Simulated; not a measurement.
# Y2Os4Si4, r2SCAN: a self-consistent calculation at fixed positions

Program: an electronic-structure code (development build), plane waves with its own PAW datasets. The cell is a slab in vacuum. It was generated, and needn't be a real material.

## Input

Lengths are in Å, energies in eV and positions fractional. Keys for the starting density, mixing and convergence are left out.

```yaml
crystal:
  lattice:
    - [4.155326, 0.0, 0.0]
    - [2.106142, -5.445246, 0.0]
    - [0.0, 0.0, 23.7543404]
  atoms:
    - { symbol: "Y", position: [0.860895, 0.150502, 0.42815626] }
    - { symbol: "Y", position: [0.66907, 0.547649, 0.58565506] }
    - { symbol: Os, position: [0.565721, 0.80441, 0.45632544] }
    - { symbol: Os, position: [0.405809, 0.097401, 0.62308509] }
    - { symbol: Os, position: [0.219395, 0.571507, 0.38409013] }
    - { symbol: Os, position: [0.971183, 0.940901, 0.55401697] }
    - { symbol: Si, position: [0.187472, 0.587471, 0.48635603] }
    - { symbol: Si, position: [0.003194, 0.840967, 0.64217066] }
    - { symbol: Si, position: [0.577353, 0.784304, 0.35782934] }
    - { symbol: Si, position: [0.301881, 0.11516, 0.52535977] }
kpoints:
  mp_grid: { grid: [5, 4, 1], shift: [0.0, 0.5, 0.0] }
magnetization:
  spin_polarized: false
scf:
  occupations: { method: fermi_dirac }
  lower_state_search: "off"
hamiltonian:
  pseudopotentials: { kind: paw }
  xc: r2scan
efield:
  axis: 3
  dipole_correction: true
  amplitude: 0.044
basis:
  ecutwfc: 500
```

## Result

- Free energy: -55863.7880 eV per cell, -5586.3788 eV per atom (its zero depends on the PAW datasets)
- Energy extrapolated to zero smearing: -55863.6785 eV per cell
- Valence electrons: 102
- k-points at the start of the run: 10
- Spin: not polarised

Electrons near each atom are the smooth valence density's integral over a sphere (radii in Å: Y 1.40, Os 1.40, Si 1.40). The spheres may overlap, only waves up to 11 Å⁻¹ are summed, and the values aren't ionic charges.

| Atom | Electrons |
|---|---|
| Y 1 | 8.83 |
| Y 2 | 8.80 |
| Os 3 | 15.12 |
| Os 4 | 14.86 |
| Os 5 | 14.83 |
| Os 6 | 15.41 |
| Si 7 | 3.70 |
| Si 8 | 3.78 |
| Si 9 | 3.52 |
| Si 10 | 4.35 |

Long-wave Fourier components of the smooth valence density, as its integral over the cell times exp(-iG·r), in electrons:

| h k l | d, Å | Re | Im |
|---|---|---|---|
| 0 0 1 | 23.754 | -85.0 | 2.60 |
| 0 0 2 | 11.877 | 44.1 | -3.24 |
| 0 0 3 | 7.918 | -1.21 | 1.41 |
| 0 0 4 | 5.939 | -24.8 | 1.67 |
| 0 1 0 | 5.445 | 14.6 | 16.0 |
| 0 1 1 | 5.308 | -5.99 | -0.77 |
| 0 1 -1 | 5.308 | -20.8 | -27.7 |
| 0 1 2 | 4.950 | 0.30 | -8.50 |
| 0 1 -2 | 4.950 | 20.9 | 29.1 |
| 0 0 5 | 4.751 | 29.0 | -4.09 |
| 0 1 3 | 4.487 | -0.46 | 6.84 |
| 0 1 -3 | 4.487 | -15.0 | -20.0 |
| 0 1 4 | 4.013 | 4.64 | 2.60 |
| 0 1 -4 | 4.013 | 6.65 | 6.04 |

This state isn't known to be the ground state.
